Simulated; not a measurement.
# La2C4Cd2Sb2Au2, r2SCAN: a self-consistent calculation at fixed positions

Program: an electronic-structure code (development build), plane waves with its own PAW datasets. The cell is a stack of two films. It was generated, and needn't be a real material.

## Input

Lengths are in Å, energies in eV and positions fractional. Keys for the starting density, mixing and convergence are left out.

```yaml
crystal:
  lattice:
    - [4.282558, -0.001066, -0.058266]
    - [2.140302, 3.825309, -0.028165]
    - [-0.202147, 0.003664, 14.770789]
  atoms:
    - { symbol: La, position: [0.018175, 0.335721, 0.175375] }
    - { symbol: La, position: [0.274792, 0.797785, 0.3992] }
    - { symbol: C, position: [0.468528, 0.43011, 0.04706] }
    - { symbol: C, position: [0.685962, 0.924396, 0.263923] }
    - { symbol: C, position: [0.326786, 0.719154, 0.086651] }
    - { symbol: C, position: [0.564719, 0.203026, 0.304371] }
    - { symbol: Cd, position: [0.505877, 0.453012, 0.664816] }
    - { symbol: Cd, position: [0.865668, 0.77781, 0.930096] }
    - { symbol: Sb, position: [0.855264, 0.774969, 0.528392] }
    - { symbol: Sb, position: [0.168604, 0.126865, 0.797107] }
    - { symbol: Au, position: [0.168129, 0.117344, 0.594459] }
    - { symbol: Au, position: [0.521196, 0.459268, 0.857917] }
kpoints:
  mp_grid: { grid: [5, 5, 2], shift: [0.0, 0.0, 0.0] }
magnetization:
  spin_polarized: false
scf:
  occupations: { method: gaussian, width: 0.0186 }
  lower_state_search: "off"
hamiltonian:
  pseudopotentials: { kind: paw }
  xc: r2scan
basis:
  ecutwfc: 500
```

## Result

- Free energy: -69396.0860 eV per cell, -5783.0072 eV per atom (its zero depends on the PAW datasets)
- Energy extrapolated to zero smearing: -69396.0860 eV per cell
- Valence electrons: 146
- k-points at the start of the run: 26
- Spin: not polarised

Electrons near each atom are the smooth valence density's integral over a sphere (radii in Å: La 1.40, C 1.06, Cd 1.40, Sb 1.40, Au 1.40). The spheres may overlap, only waves up to 11 Å⁻¹ are summed, and the values aren't ionic charges.

| Atom | Electrons |
|---|---|
| La 1 | 8.11 |
| La 2 | 8.31 |
| C 3 | 4.17 |
| C 4 | 4.36 |
| C 5 | 4.23 |
| C 6 | 4.35 |
| Cd 7 | 18.84 |
| Cd 8 | 18.71 |
| Sb 9 | 13.46 |
| Sb 10 | 13.24 |
| Au 11 | 18.14 |
| Au 12 | 18.13 |

Long-wave Fourier components of the smooth valence density, as its integral over the cell times exp(-iG·r), in electrons:

| h k l | d, Å | Re | Im |
|---|---|---|---|
| 0 0 1 | 14.767 | -4.36 | 40.3 |
| 0 0 2 | 7.383 | 2.85 | 0.69 |
| 0 0 3 | 4.922 | -8.44 | 31.3 |
| 0 1 0 | 3.826 | -7.11 | 1.50 |
| 1 0 0 | 3.737 | -3.91 | -4.39 |
| 1 1 0 | 3.736 | 10.6 | 0.62 |
| 0 1 1 | 3.704 | -2.86 | -4.87 |
| 0 1 -1 | 3.703 | -21.7 | 14.2 |
| 0 0 4 | 3.692 | -24.9 | -4.43 |
| 1 0 -1 | 3.644 | -7.47 | 19.5 |
| 1 1 -1 | 3.642 | -4.84 | -3.03 |
| 1 0 1 | 3.602 | 3.77 | 2.24 |
| 1 1 1 | 3.601 | 5.72 | 23.3 |
| 0 1 2 | 3.398 | -9.73 | 30.4 |

This state isn't known to be the ground state.
